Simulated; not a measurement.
# B6As4, r2SCAN: a self-consistent calculation at fixed positions

Program: an electronic-structure code (development build), plane waves with its own PAW datasets. The cell is a known structure type with other elements put in, then strained and with its atoms displaced. It was generated, and needn't be a real material.

## Input

Lengths are in Å, energies in eV and positions fractional. Keys for the starting density, mixing and convergence are left out.

```yaml
crystal:
  lattice:
    - [5.186842, 0.06197, -0.041166]
    - [0.06197, 5.176778, 0.007825]
    - [-0.041166, 0.007825, 5.35707]
  atoms:
    - { symbol: B, position: [0.027925, 0.474289, 0.488653] }
    - { symbol: B, position: [0.995982, 0.476778, 0.978608] }
    - { symbol: B, position: [0.497402, 0.002586, 0.485268] }
    - { symbol: B, position: [0.999149, 0.016849, 0.536886] }
    - { symbol: B, position: [0.505296, 0.018077, 0.989897] }
    - { symbol: B, position: [0.500986, 0.490637, 0.996452] }
    - { symbol: As, position: [0.254354, 0.267208, 0.228763] }
    - { symbol: As, position: [0.23563, 0.771578, 0.738272] }
    - { symbol: As, position: [0.761734, 0.765912, 0.247741] }
    - { symbol: As, position: [0.758506, 0.254263, 0.763611] }
kpoints:
  mp_grid: { grid: [4, 4, 4], shift: [0.5, 0.0, 0.5] }
magnetization:
  spin_polarized: false
scf:
  occupations: { method: gaussian, width: 0.0445 }
  lower_state_search: "off"
hamiltonian:
  pseudopotentials: { kind: paw }
  xc: r2scan
basis:
  ecutwfc: 500
```

## Result

- Free energy: -20384.0620 eV per cell, -2038.4062 eV per atom (its zero depends on the PAW datasets)
- Energy extrapolated to zero smearing: -20384.0601 eV per cell
- Valence electrons: 78
- k-points at the start of the run: 32
- Spin: not polarised

Electrons near each atom are the smooth valence density's integral over a sphere (radii in Å: B 1.15, As 1.40). The spheres may overlap, only waves up to 11 Å⁻¹ are summed, and the values aren't ionic charges.

| Atom | Electrons |
|---|---|
| B 1 | 2.52 |
| B 2 | 2.62 |
| B 3 | 2.46 |
| B 4 | 2.63 |
| B 5 | 2.54 |
| B 6 | 2.53 |
| As 7 | 14.45 |
| As 8 | 14.31 |
| As 9 | 14.15 |
| As 10 | 14.50 |

Long-wave Fourier components of the smooth valence density, as its integral over the cell times exp(-iG·r), in electrons:

| h k l | d, Å | Re | Im |
|---|---|---|---|
| 0 0 1 | 5.357 | 2.09 | 0.69 |
| 1 0 0 | 5.185 | 2.41 | -0.26 |
| 0 1 0 | 5.176 | 1.29 | -1.43 |
| 1 0 -1 | 3.755 | -3.42 | -0.74 |
| 0 1 1 | 3.728 | -3.35 | -1.70 |
| 0 1 -1 | 3.716 | -3.87 | -4.71 |
| 1 1 0 | 3.708 | -3.08 | 1.96 |
| 1 0 1 | 3.697 | -3.38 | 2.48 |
| 1 -1 0 | 3.620 | -2.90 | -0.36 |
| 1 1 -1 | 3.061 | -5.80 | -40.1 |
| 1 1 1 | 3.036 | 3.10 | 40.6 |
| 1 -1 -1 | 3.018 | -1.79 | 39.3 |
| 1 -1 1 | 2.981 | 4.33 | -39.5 |
| 0 0 2 | 2.678 | -30.3 | -2.16 |

This state isn't known to be the ground state.
